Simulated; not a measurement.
# Sn4Mn12N4O, r2SCAN: a self-consistent calculation at fixed positions

Program: an electronic-structure code (development build), plane waves with its own PAW datasets. The cell is a crystal's, with a point defect. It was generated, and needn't be a real material.

## Input

Lengths are in Å, energies in eV and positions fractional. Keys for the starting density, mixing and convergence are left out.

```yaml
crystal:
  lattice:
    - [4.438587, 4.118138, -3.975872]
    - [-4.50324, 4.113972, 3.907053]
    - [4.258014, -0.066736, 3.728563]
  atoms:
    - { symbol: Sn, position: [0.01408, 0.016799, 0.972558] }
    - { symbol: Sn, position: [0.497027, 0.499019, 0.0023] }
    - { symbol: Sn, position: [0.756377, 0.254738, 0.51115] }
    - { symbol: Sn, position: [0.231796, 0.727602, 0.49942] }
    - { symbol: Mn, position: [0.372897, 0.143446, 0.74012], spin: 4.5 }
    - { symbol: Mn, position: [0.887321, 0.625452, 0.752658], spin: 4.5 }
    - { symbol: Mn, position: [0.106201, 0.362586, 0.255326], spin: 4.5 }
    - { symbol: Mn, position: [0.621837, 0.862283, 0.254098], spin: 4.5 }
    - { symbol: Mn, position: [0.999259, 0.003764, 0.499219], spin: 4.5 }
    - { symbol: Mn, position: [0.502085, 0.50784, 0.504426], spin: 4.5 }
    - { symbol: Mn, position: [0.732927, 0.25236, 0.006475], spin: 4.5 }
    - { symbol: Mn, position: [0.249906, 0.733629, 0.980885], spin: 4.5 }
    - { symbol: Mn, position: [0.399158, 0.132109, 0.242549], spin: 4.5 }
    - { symbol: Mn, position: [0.870103, 0.632483, 0.243552], spin: 4.5 }
    - { symbol: Mn, position: [0.123505, 0.386932, 0.757768], spin: 4.5 }
    - { symbol: Mn, position: [0.639656, 0.864932, 0.752637], spin: 4.5 }
    - { symbol: "N", position: [0.249286, 0.230933, 0.516052] }
    - { symbol: "N", position: [0.768432, 0.746375, 0.497396] }
    - { symbol: "N", position: [0.488274, 0.999946, 4.6e-05] }
    - { symbol: "N", position: [0.999137, 0.516682, 0.998914] }
    - { symbol: O, position: [0.366164, 0.664189, 0.267096] }
kpoints:
  mp_grid: { grid: [3, 3, 3], shift: [0.0, 0.0, 0.5] }
magnetization:
  spin_polarized: true
scf:
  occupations: { method: fermi_dirac, width: 0.1458 }
hamiltonian:
  pseudopotentials: { kind: paw }
  xc: r2scan
basis:
  ecutwfc: 500
```

## Result

- Free energy: -73110.9052 eV per cell, -3481.4717 eV per atom (its zero depends on the PAW datasets)
- Energy extrapolated to zero smearing: -73110.5634 eV per cell
- Valence electrons: 262
- k-points at the start of the run: 14
- Spin: collinear

Electrons near each atom are the smooth valence density's integral over a sphere (radii in Å: Sn 1.40, Mn 1.40, N 1.02, O 0.95). The spheres may overlap, only waves up to 11 Å⁻¹ are summed, and the values aren't ionic charges. The spin moments are the program's own, from other spheres that don't overlap.

| Atom | Electrons | Spin moment, μB |
|---|---|---|
| Sn 1 | 12.49 | -0.02 |
| Sn 2 | 12.53 | 0.00 |
| Sn 3 | 12.48 | -0.02 |
| Sn 4 | 13.33 | 0.00 |
| Mn 5 | 14.65 | 2.99 |
| Mn 6 | 14.56 | 3.20 |
| Mn 7 | 14.34 | 3.57 |
| Mn 8 | 14.60 | 3.31 |
| Mn 9 | 14.67 | -3.13 |
| Mn 10 | 14.45 | -3.40 |
| Mn 11 | 14.48 | -3.28 |
| Mn 12 | 14.80 | -3.15 |
| Mn 13 | 15.01 | 2.74 |
| Mn 14 | 15.19 | 2.65 |
| Mn 15 | 14.89 | -2.77 |
| Mn 16 | 14.70 | -2.98 |
| N 17 | 5.06 | -0.01 |
| N 18 | 5.15 | -0.01 |
| N 19 | 5.07 | -0.01 |
| N 20 | 5.14 | 0.01 |
| O 21 | 6.13 | 0.02 |

Long-wave Fourier components of the smooth valence density, as the integral over the cell of the density times exp(-iG·r), in electrons:

| h k l | d, Å | Re | Im |
|---|---|---|---|
| 1 0 0 | 6.764 | -1.62 | -2.62 |
| 0 1 0 | 6.745 | -8.64 | 4.40 |
| 1 -1 0 | 5.911 | 0.05 | 4.62 |
| 0 0 1 | 5.612 | -0.13 | -0.97 |
| 0 1 -1 | 4.525 | -4.32 | -2.82 |
| 1 0 1 | 4.439 | -1.81 | 6.65 |
| 1 -1 1 | 4.359 | -19.0 | 1.96 |
| 1 0 -1 | 4.208 | -3.15 | -8.12 |
| 0 1 1 | 4.130 | 2.62 | 0.66 |
| 1 1 0 | 4.115 | -18.9 | 2.91 |
| 1 -1 -1 | 3.831 | -27.7 | -5.24 |
| 2 -1 0 | 3.558 | 3.89 | 2.27 |
| 1 -2 0 | 3.550 | 14.9 | -3.03 |
| 2 0 0 | 3.382 | 5.26 | 0.68 |

This state isn't known to be the ground state.
